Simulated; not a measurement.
# PdMg, a composed functional: a self-consistent calculation at fixed positions

Program: an electronic-structure code (development build), plane waves with its own PAW datasets. The cell matches entry 1522945 of the Crystallography Open Database, at 1.000 times its volume per atom.

## Input

Lengths are in Å, energies in eV and positions fractional. Keys for the starting density, mixing and convergence are left out.

```yaml
crystal:
  lattice:
    - [3.11993538, 0.0, 0.0]
    - [0.0, 3.11993538, 0.0]
    - [0.0, 0.0, 3.11993538]
  atoms:
    - { symbol: Pd, position: [0.5, 0.5, 0.5] }
    - { symbol: Mg, position: [0.0, 0.0, 0.0] }
kpoints:
  mp_grid: { grid: [6, 6, 6], shift: [0.5, 0.5, 0.5] }
magnetization:
  spin_polarized: false
scf:
  occupations: { method: fermi_dirac, width: 0.0607 }
  lower_state_search: "off"
hamiltonian:
  pseudopotentials: { kind: paw }
  xc:
    exchange: { pbe: { weight: 1.0, kappa: 0.51, mu: 0.1256 } }
    correlation: lyp
basis:
  ecutwfc: 420
```

## Result

- Free energy: -8805.3492 eV per cell, -4402.6746 eV per atom (its zero depends on the PAW datasets)
- Energy extrapolated to zero smearing: -8805.3441 eV per cell
- Valence electrons: 28
- k-points at the start of the run: 10
- Spin: not polarised

Electrons near each atom are the smooth valence density's integral over a sphere (radii in Å: Pd 1.40, Mg 1.40). The spheres may overlap, only waves up to 11 Å⁻¹ are summed, and the values aren't ionic charges.

| Atom | Electrons |
|---|---|
| Pd 1 | 17.35 |
| Mg 2 | 9.32 |

Long-wave Fourier components of the smooth valence density, as its integral over the cell times exp(-iG·r), in electrons:

| h k l | d, Å | Re | Im |
|---|---|---|---|
| 0 0 1 | 3.120 | -4.77 | 0.00 |
| 0 1 0 | 3.120 | -4.77 | 0.00 |
| 1 0 0 | 3.120 | -4.77 | 0.00 |
| 0 1 1 | 2.206 | 14.5 | 0.00 |
| 0 1 -1 | 2.206 | 14.5 | 0.00 |
| 1 0 1 | 2.206 | 14.5 | 0.00 |
| 1 0 -1 | 2.206 | 14.5 | 0.00 |
| 1 1 0 | 2.206 | 14.5 | 0.00 |
| 1 -1 0 | 2.206 | 14.5 | 0.00 |
| 1 1 1 | 1.801 | -0.83 | 0.00 |
| 1 1 -1 | 1.801 | -0.83 | 0.00 |
| 1 -1 1 | 1.801 | -0.83 | 0.00 |
| 1 -1 -1 | 1.801 | -0.83 | 0.00 |
| 0 0 2 | 1.560 | 9.37 | 0.00 |

This state isn't known to be the ground state.
